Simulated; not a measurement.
# I12Tl2Rb6, PBEsol: a self-consistent calculation at fixed positions

Program: an electronic-structure code (development build), plane waves with its own PAW datasets. The cell is disordered. It was generated, and needn't be a real material.

## Input

Lengths are in Å, energies in eV and positions fractional. Keys for the starting density, mixing and convergence are left out.

```yaml
crystal:
  lattice:
    - [9.224212, -1.088646, 1.49459]
    - [1.48054, 8.376767, 0.368888]
    - [-0.812855, -0.756975, 10.91059]
  atoms:
    - { symbol: I, position: [0.000913, 0.603651, 0.590625] }
    - { symbol: I, position: [0.601363, 0.063514, 0.657951] }
    - { symbol: I, position: [0.306441, 0.92298, 0.853015] }
    - { symbol: I, position: [0.040162, 0.164378, 0.547548] }
    - { symbol: I, position: [0.444132, 0.817011, 0.181788] }
    - { symbol: I, position: [0.573366, 0.621794, 0.944296] }
    - { symbol: I, position: [0.609169, 0.845863, 0.415329] }
    - { symbol: I, position: [0.942173, 0.867577, 0.405576] }
    - { symbol: Tl, position: [0.845366, 0.383746, 0.389114] }
    - { symbol: Tl, position: [0.752932, 0.6176, 0.178415] }
    - { symbol: I, position: [0.986154, 0.741293, 0.96028] }
    - { symbol: I, position: [0.289425, 0.744531, 0.487142] }
    - { symbol: I, position: [0.529509, 0.705084, 0.671577] }
    - { symbol: I, position: [0.900521, 0.930617, 0.733877] }
    - { symbol: Rb, position: [0.327489, 0.379027, 0.792531] }
    - { symbol: Rb, position: [0.401, 0.250779, 0.421805] }
    - { symbol: Rb, position: [0.888062, 0.354295, 0.841511] }
    - { symbol: Rb, position: [0.561231, 0.181657, 0.059407] }
    - { symbol: Rb, position: [0.154073, 0.554058, 0.213708] }
    - { symbol: Rb, position: [0.103455, 0.07367, 0.143514] }
kpoints:
  mp_grid: { grid: [2, 2, 2], shift: [0.5, 0.0, 0.0] }
magnetization:
  spin_polarized: false
scf:
  occupations: { method: fermi_dirac }
  lower_state_search: "off"
hamiltonian:
  pseudopotentials: { kind: paw }
  xc: pbesol
basis:
  ecutwfc: 420
```

## Result

- Free energy: -131087.6810 eV per cell, -6554.3841 eV per atom (its zero depends on the PAW datasets)
- Energy extrapolated to zero smearing: -131087.4702 eV per cell
- Valence electrons: 284
- k-points at the start of the run: 4
- Spin: not polarised

Electrons near each atom are the smooth valence density's integral over a sphere (radii in Å: I 1.40, Tl 1.40, Rb 1.40). The spheres may overlap, only waves up to 11 Å⁻¹ are summed, and the values aren't ionic charges.

| Atom | Electrons |
|---|---|
| I 1 | 15.06 |
| I 2 | 15.08 |
| I 3 | 15.06 |
| I 4 | 15.06 |
| I 5 | 15.12 |
| I 6 | 15.08 |
| I 7 | 15.01 |
| I 8 | 15.06 |
| Tl 9 | 11.16 |
| Tl 10 | 11.20 |
| I 11 | 15.07 |
| I 12 | 15.02 |
| I 13 | 15.06 |
| I 14 | 15.05 |
| Rb 15 | 7.43 |
| Rb 16 | 7.43 |
| Rb 17 | 7.44 |
| Rb 18 | 7.43 |
| Rb 19 | 7.45 |
| Rb 20 | 7.44 |

Long-wave Fourier components of the smooth valence density, as its integral over the cell times exp(-iG·r), in electrons:

| h k l | d, Å | Re | Im |
|---|---|---|---|
| 0 0 1 | 10.909 | -33.7 | 21.7 |
| 1 0 0 | 9.345 | 1.96 | 12.9 |
| 0 1 0 | 8.489 | 22.2 | 73.6 |
| 1 0 1 | 7.460 | -18.1 | -2.77 |
| 0 1 -1 | 6.847 | -19.7 | -9.49 |
| 1 0 -1 | 6.783 | -19.6 | -5.03 |
| 0 1 1 | 6.561 | -11.4 | 16.4 |
| 1 1 0 | 6.506 | -7.83 | -22.7 |
| 1 -1 0 | 6.083 | -4.56 | 8.29 |
| 1 1 1 | 5.671 | -8.52 | -2.80 |
| 1 -1 1 | 5.539 | 6.26 | -28.1 |
| 1 1 -1 | 5.508 | 19.0 | -20.8 |
| 0 0 2 | 5.454 | 14.5 | 1.51 |
| 1 -1 -1 | 5.112 | 16.4 | -36.3 |

This state isn't known to be the ground state.
